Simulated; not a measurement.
# Ba3Mn3O9, a composed functional: a self-consistent calculation at fixed positions

Program: an electronic-structure code (development build), plane waves with its own PAW datasets. The cell is disordered. It was generated, and needn't be a real material.

## Input

Lengths are in Å, energies in eV and positions fractional. Keys for the starting density, mixing and convergence are left out.

```yaml
crystal:
  lattice:
    - [6.679579, 0.996178, -0.944883]
    - [0.227527, 5.975277, 1.262123]
    - [-0.200931, -0.506268, 5.449278]
  atoms:
    - { symbol: Ba, position: [0.118098, 0.278426, 0.126033] }
    - { symbol: Ba, position: [0.324385, 0.926727, 0.731232] }
    - { symbol: Ba, position: [0.919263, 0.793216, 0.300046] }
    - { symbol: Mn, position: [0.559316, 0.315851, 0.764754] }
    - { symbol: Mn, position: [0.875367, 0.023314, 0.760413] }
    - { symbol: Mn, position: [0.532908, 0.624056, 0.387739] }
    - { symbol: O, position: [0.847987, 0.293126, 0.428392] }
    - { symbol: O, position: [0.480493, 0.543258, 0.013826] }
    - { symbol: O, position: [0.725054, 0.418184, 0.136336] }
    - { symbol: O, position: [0.487566, 0.241404, 0.387843] }
    - { symbol: O, position: [0.243603, 0.669614, 0.105194] }
    - { symbol: O, position: [0.244285, 0.511384, 0.604766] }
    - { symbol: O, position: [0.584977, 0.07826, 0.09668] }
    - { symbol: O, position: [0.46423, 0.982279, 0.319079] }
    - { symbol: O, position: [0.781158, 0.530466, 0.834429] }
kpoints:
  mp_grid: { grid: [3, 3, 4], shift: [0.5, 0.5, 0.5] }
magnetization:
  spin_polarized: false
scf:
  occupations: { method: fermi_dirac }
  lower_state_search: "off"
hamiltonian:
  pseudopotentials: { kind: paw }
  xc: { exchange: { rpbe: 0.14, rpw86: 0.86 }, correlation: lyp }
basis:
  ecutwfc: 420
```

## Result

- Free energy: -34885.0808 eV per cell, -2325.6721 eV per atom (its zero depends on the PAW datasets)
- Energy extrapolated to zero smearing: -34884.7114 eV per cell
- Valence electrons: 129
- k-points at the start of the run: 18
- Spin: not polarised

Electrons near each atom are the smooth valence density's integral over a sphere (radii in Å: Ba 1.40, Mn 1.40, O 0.95). The spheres may overlap, only waves up to 11 Å⁻¹ are summed, and the values aren't ionic charges.

| Atom | Electrons |
|---|---|
| Ba 1 | 7.44 |
| Ba 2 | 7.47 |
| Ba 3 | 7.44 |
| Mn 4 | 14.41 |
| Mn 5 | 14.17 |
| Mn 6 | 14.17 |
| O 7 | 5.48 |
| O 8 | 5.50 |
| O 9 | 5.47 |
| O 10 | 5.50 |
| O 11 | 5.53 |
| O 12 | 5.47 |
| O 13 | 5.52 |
| O 14 | 5.55 |
| O 15 | 5.46 |

Long-wave Fourier components of the smooth valence density, as its integral over the cell times exp(-iG·r), in electrons:

| h k l | d, Å | Re | Im |
|---|---|---|---|
| 1 0 0 | 6.594 | -25.1 | 13.9 |
| 0 1 0 | 5.977 | -9.34 | -9.61 |
| 0 0 1 | 5.322 | -1.22 | -0.61 |
| 1 1 0 | 4.877 | 26.0 | 4.43 |
| 1 0 -1 | 4.640 | 10.3 | -5.28 |
| 0 1 1 | 4.299 | 10.5 | 4.32 |
| 1 -1 0 | 4.085 | 2.75 | -2.10 |
| 1 0 1 | 3.775 | -0.93 | 7.51 |
| 0 1 -1 | 3.714 | -10.3 | -9.93 |
| 1 -1 -1 | 3.671 | -8.53 | -8.95 |
| 1 1 -1 | 3.659 | 12.9 | -12.7 |
| 1 1 1 | 3.535 | -11.2 | 16.5 |
| 2 0 0 | 3.297 | 13.8 | 5.73 |
| 2 1 0 | 3.129 | -2.63 | 11.6 |

This state isn't known to be the ground state.
